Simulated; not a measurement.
# SbTiO3, LDA with spin-orbit coupling: a self-consistent calculation at fixed positions

Program: an electronic-structure code (development build), plane waves with its own PAW datasets. The cell is a known structure type with other elements put in, at an estimated volume. It was generated, and needn't be a real material.

## Input

Lengths are in Å, energies in eV and positions fractional. Keys for the starting density, mixing and convergence are left out.

```yaml
crystal:
  lattice:
    - [3.91395138, 0.0, 0.0]
    - [0.0, 3.91395138, 0.0]
    - [0.0, 0.0, 4.00982728]
  atoms:
    - { symbol: Sb, position: [0.0, 0.0, 0.0] }
    - { symbol: Ti, position: [0.5, 0.5, 0.525], spin: 1, spin_axis: [0.0, 0.0, 1.0] }
    - { symbol: O, position: [0.5, 0.5, 0.072] }
    - { symbol: O, position: [0.5, 0.0, 0.572] }
    - { symbol: O, position: [0.0, 0.5, 0.572] }
kpoints:
  mp_grid: { grid: [5, 5, 5], shift: [0.0, 0.0, 0.5] }
magnetization:
  noncollinear: true
  spin_orbit: true
scf:
  occupations: { method: fermi_dirac, width: 0.1032 }
hamiltonian:
  pseudopotentials: { kind: paw_fr }
  xc: lda
basis:
  ecutwfc: 420
```

## Result

- Free energy: -10456.4597 eV per cell, -2091.2919 eV per atom (its zero depends on the PAW datasets)
- Energy extrapolated to zero smearing: -10456.4257 eV per cell
- Valence electrons: 45
- k-points at the start of the run: 20
- Spin: spinor wavefunctions, with every site's spin moment under 0.01 μB

Electrons near each atom are the smooth valence density's integral over a sphere (radii in Å: Sb 1.40, Ti 1.40, O 0.95). The spheres may overlap, only waves up to 11 Å⁻¹ are summed, and the values aren't ionic charges.

| Atom | Electrons |
|---|---|
| Sb 1 | 12.69 |
| Ti 2 | 12.08 |
| O 3 | 5.64 |
| O 4 | 5.64 |
| O 5 | 5.64 |

Long-wave Fourier components of the smooth valence density, as its integral over the cell times exp(-iG·r), in electrons:

| h k l | d, Å | Re | Im |
|---|---|---|---|
| 0 0 1 | 4.010 | -2.54 | 3.55 |
| 0 1 0 | 3.914 | -3.12 | 0.00 |
| 1 0 0 | 3.914 | -3.12 | 0.00 |
| 0 1 1 | 2.801 | 11.2 | 0.80 |
| 0 1 -1 | 2.801 | 11.2 | -0.80 |
| 1 0 1 | 2.801 | 11.2 | 0.80 |
| 1 0 -1 | 2.801 | 11.2 | -0.80 |
| 1 1 0 | 2.768 | 10.7 | 0.00 |
| 1 -1 0 | 2.768 | 10.7 | 0.00 |
| 1 1 1 | 2.278 | 10.8 | -3.78 |
| 1 1 -1 | 2.278 | 10.8 | 3.78 |
| 1 -1 1 | 2.278 | 10.8 | -3.78 |
| 1 -1 -1 | 2.278 | 10.8 | 3.78 |
| 0 0 2 | 2.005 | 16.0 | -8.63 |

This state isn't known to be the ground state.
